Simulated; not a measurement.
# Si4Er2Pd4, PBE +U: a self-consistent calculation at fixed positions

Program: an electronic-structure code (development build), plane waves with its own PAW datasets. The cell matches entry 1541048 of the Crystallography Open Database, at 1.017 times its volume per atom.

## Input

Lengths are in Å, energies in eV and positions fractional. Keys for the starting density, mixing and convergence are left out.

```yaml
crystal:
  lattice:
    - [0.0, 4.09529642, 0.0]
    - [2.04764821, -2.04764821, 4.95569084]
    - [-4.09529642, 0.0, 9.91138168]
  atoms:
    - { symbol: Si, position: [0.192, 0.384, 0.192], spin: 0.0 }
    - { symbol: Si, position: [0.692, 0.384, 0.692], spin: 0.0 }
    - { symbol: Si, position: [0.308, 0.616, 0.308], spin: 0.0 }
    - { symbol: Si, position: [0.808, 0.616, 0.808], spin: 0.0 }
    - { symbol: Er, position: [0.0, 0.0, 0.0], spin: 3.0 }
    - { symbol: Er, position: [0.5, 0.0, 0.5], spin: -3.0 }
    - { symbol: Pd, position: [0.125, 0.25, 0.625], spin: 1.0 }
    - { symbol: Pd, position: [0.625, 0.25, 0.125], spin: -1.0 }
    - { symbol: Pd, position: [0.375, 0.75, 0.875], spin: 1.0 }
    - { symbol: Pd, position: [0.875, 0.75, 0.375], spin: -1.0 }
kpoints:
  mp_grid: { grid: [5, 5, 3], shift: [0.0, 0.0, 0.0] }
magnetization:
  spin_polarized: true
scf:
  occupations: { method: fermi_dirac }
hamiltonian:
  pseudopotentials: { kind: paw }
  xc: pbe
  hubbard:
    projectors: all-electron-ortho-atomic
    sites:
      - { species: Er, l: f, u_eff: 4.18 }
      - { species: Pd, l: d, u_eff: 3.48 }
basis:
  ecutwfc: 420
```

## Result

- Free energy: -54612.5180 eV per cell, -5461.2518 eV per atom (its zero depends on the PAW datasets)
- Energy extrapolated to zero smearing: -54612.4230 eV per cell
- Valence electrons: 132
- k-points at the start of the run: 24
- Spin: collinear
- Total spin moment of the cell: about 0.0 μB

Electrons near each atom are the smooth valence density's integral over a sphere (radii in Å: Si 1.40, Er 1.40, Pd 1.40). The spheres may overlap, only waves up to 11 Å⁻¹ are summed, and the values aren't ionic charges. The spin moments are the program's own, from other spheres that don't overlap.

| Atom | Electrons | Spin moment, μB |
|---|---|---|
| Si 1 | 3.76 | 0.00 |
| Si 2 | 3.76 | 0.00 |
| Si 3 | 3.76 | 0.00 |
| Si 4 | 3.76 | 0.00 |
| Er 5 | 19.79 | 2.92 |
| Er 6 | 19.79 | -2.92 |
| Pd 7 | 17.68 | 0.00 |
| Pd 8 | 17.68 | 0.00 |
| Pd 9 | 17.68 | 0.00 |
| Pd 10 | 17.68 | 0.00 |

Long-wave Fourier components of the smooth valence density, as its integral over the cell times exp(-iG·r), in electrons:

| h k l | d, Å | Re | Im |
|---|---|---|---|
| 0 1 2 | 4.956 | -23.1 | 0.00 |
| 0 0 2 | 3.785 | 27.3 | 0.00 |
| 0 1 0 | 3.785 | 27.3 | 0.00 |
| 1 0 1 | 3.785 | 27.3 | 0.00 |
| 1 -1 -1 | 3.785 | 27.3 | 0.00 |
| 1 0 -1 | 2.896 | -13.7 | 0.00 |
| 1 -1 1 | 2.896 | -13.7 | 0.00 |
| 0 1 4 | 2.571 | 26.9 | 0.00 |
| 0 2 2 | 2.571 | 26.9 | 0.00 |
| 1 1 3 | 2.571 | 26.9 | 0.00 |
| 1 -2 -3 | 2.571 | 26.9 | 0.00 |
| 1 0 3 | 2.500 | 64.8 | 0.00 |
| 1 1 1 | 2.500 | 64.8 | 0.00 |
| 1 -2 -1 | 2.500 | 64.8 | 0.00 |

This state isn't known to be the ground state. An open f shell has many self-consistent states, and a run often ends in a higher one.
